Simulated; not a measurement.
# Pd3B2, PBEsol: a self-consistent calculation at fixed positions

Program: an electronic-structure code (development build), plane waves with its own PAW datasets. The cell is a crystal's, with a point defect. It was generated, and needn't be a real material.

## Input

Lengths are in Å, energies in eV and positions fractional. Keys for the starting density, mixing and convergence are left out.

```yaml
crystal:
  lattice:
    - [5.511881, -0.000841, -0.020369]
    - [-2.756668, 4.73325, 0.012092]
    - [-0.011182, 0.001209, 3.033027]
  atoms:
    - { symbol: Pd, position: [0.505846, 0.005154, 0.488414] }
    - { symbol: Pd, position: [0.512116, 0.502017, 0.509894] }
    - { symbol: Pd, position: [0.977885, 0.481027, 0.552605] }
    - { symbol: B, position: [0.332766, 0.66596, 0.021752] }
    - { symbol: B, position: [0.666395, 0.327582, 0.986366] }
kpoints:
  mp_grid: { grid: [4, 4, 6], shift: [0.0, 0.0, 0.0] }
magnetization:
  spin_polarized: false
scf:
  occupations: { method: tetrahedron }
  lower_state_search: "off"
hamiltonian:
  pseudopotentials: { kind: paw }
  xc: pbesol
basis:
  ecutwfc: 420
```

## Result

- Free energy: -21024.2308 eV per cell, -4204.8462 eV per atom (its zero depends on the PAW datasets)
- Valence electrons: 60
- k-points at the start of the run: 52
- Spin: not polarised

Electrons near each atom are the smooth valence density's integral over a sphere (radii in Å: Pd 1.40, B 1.15). The spheres may overlap, only waves up to 11 Å⁻¹ are summed, and the values aren't ionic charges.

| Atom | Electrons |
|---|---|
| Pd 1 | 17.60 |
| Pd 2 | 17.55 |
| Pd 3 | 17.61 |
| B 4 | 2.77 |
| B 5 | 3.10 |

Long-wave Fourier components of the smooth valence density, as its integral over the cell times exp(-iG·r), in electrons:

| h k l | d, Å | Re | Im |
|---|---|---|---|
| 1 -1 0 | 4.764 | -17.0 | -1.16 |
| 1 0 0 | 4.763 | -17.1 | 3.77 |
| 0 1 0 | 4.733 | -16.8 | -2.13 |
| 0 0 1 | 3.033 | -31.7 | 3.63 |
| 2 -1 0 | 2.756 | -8.34 | -0.73 |
| 1 -2 0 | 2.739 | -8.57 | -0.89 |
| 1 1 0 | 2.738 | -8.19 | -2.91 |
| 1 -1 -1 | 2.566 | 8.25 | 2.70 |
| 1 0 -1 | 2.565 | 10.4 | -5.83 |
| 0 1 1 | 2.554 | 9.09 | -3.31 |
| 0 1 -1 | 2.553 | 7.96 | 5.89 |
| 1 0 1 | 2.551 | 8.98 | 0.94 |
| 1 -1 1 | 2.551 | 8.82 | -1.12 |
| 2 -2 0 | 2.382 | 27.0 | -0.82 |

This state isn't known to be the ground state.
